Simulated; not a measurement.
# GaAs, PBE: a self-consistent calculation at fixed positions

Program: an electronic-structure code (development build), plane waves with its own PAW datasets. The cell is a known structure type with other elements put in, then strained and with its atoms displaced. It was generated, and needn't be a real material.

## Input

Lengths are in Å, energies in eV and positions fractional. Keys for the starting density, mixing and convergence are left out.

```yaml
crystal:
  lattice:
    - [0.022413, 2.694611, 2.695119]
    - [2.704885, 0.008695, 2.708836]
    - [2.691163, 2.694606, 0.022418]
  atoms:
    - { symbol: Ga, position: [0.000524, 0.950384, 0.994679] }
    - { symbol: As, position: [0.486631, 0.563142, 0.47242] }
kpoints:
  mp_grid: { grid: [6, 6, 6], shift: [0.0, 0.5, 0.0] }
magnetization:
  spin_polarized: false
scf:
  occupations: { method: fermi_dirac }
  lower_state_search: "off"
hamiltonian:
  pseudopotentials: { kind: paw }
  xc: pbe
basis:
  ecutwfc: 420
```

## Result

- Free energy: -8639.0785 eV per cell, -4319.5393 eV per atom (its zero depends on the PAW datasets)
- Energy extrapolated to zero smearing: -8639.0538 eV per cell
- Valence electrons: 28
- k-points at the start of the run: 108
- Spin: not polarised

Electrons near each atom are the smooth valence density's integral over a sphere (radii in Å: Ga 1.40, As 1.40). The spheres may overlap, only waves up to 11 Å⁻¹ are summed, and the values aren't ionic charges.

| Atom | Electrons |
|---|---|
| Ga 1 | 12.05 |
| As 2 | 14.09 |

Long-wave Fourier components of the smooth valence density, as its integral over the cell times exp(-iG·r), in electrons:

| h k l | d, Å | Re | Im |
|---|---|---|---|
| 1 1 1 | 3.126 | -1.52 | 4.56 |
| 0 1 0 | 3.112 | -0.70 | 6.84 |
| 0 0 1 | 3.091 | -0.92 | -1.47 |
| 1 0 0 | 3.091 | -1.03 | -0.90 |
| 1 1 0 | 2.691 | 16.9 | -0.27 |
| 1 0 1 | 2.690 | 17.5 | 2.61 |
| 0 1 1 | 2.687 | 17.0 | 0.83 |
| 1 2 1 | 1.914 | 11.2 | 0.63 |
| 2 1 1 | 1.905 | 13.0 | 1.85 |
| 1 1 2 | 1.904 | 13.0 | 2.68 |
| 0 1 -1 | 1.899 | 12.1 | -1.79 |
| 1 -1 0 | 1.898 | 12.3 | 1.04 |
| 1 0 -1 | 1.889 | 13.2 | -0.84 |
| 2 2 1 | 1.630 | -0.45 | 6.00 |

This state isn't known to be the ground state.
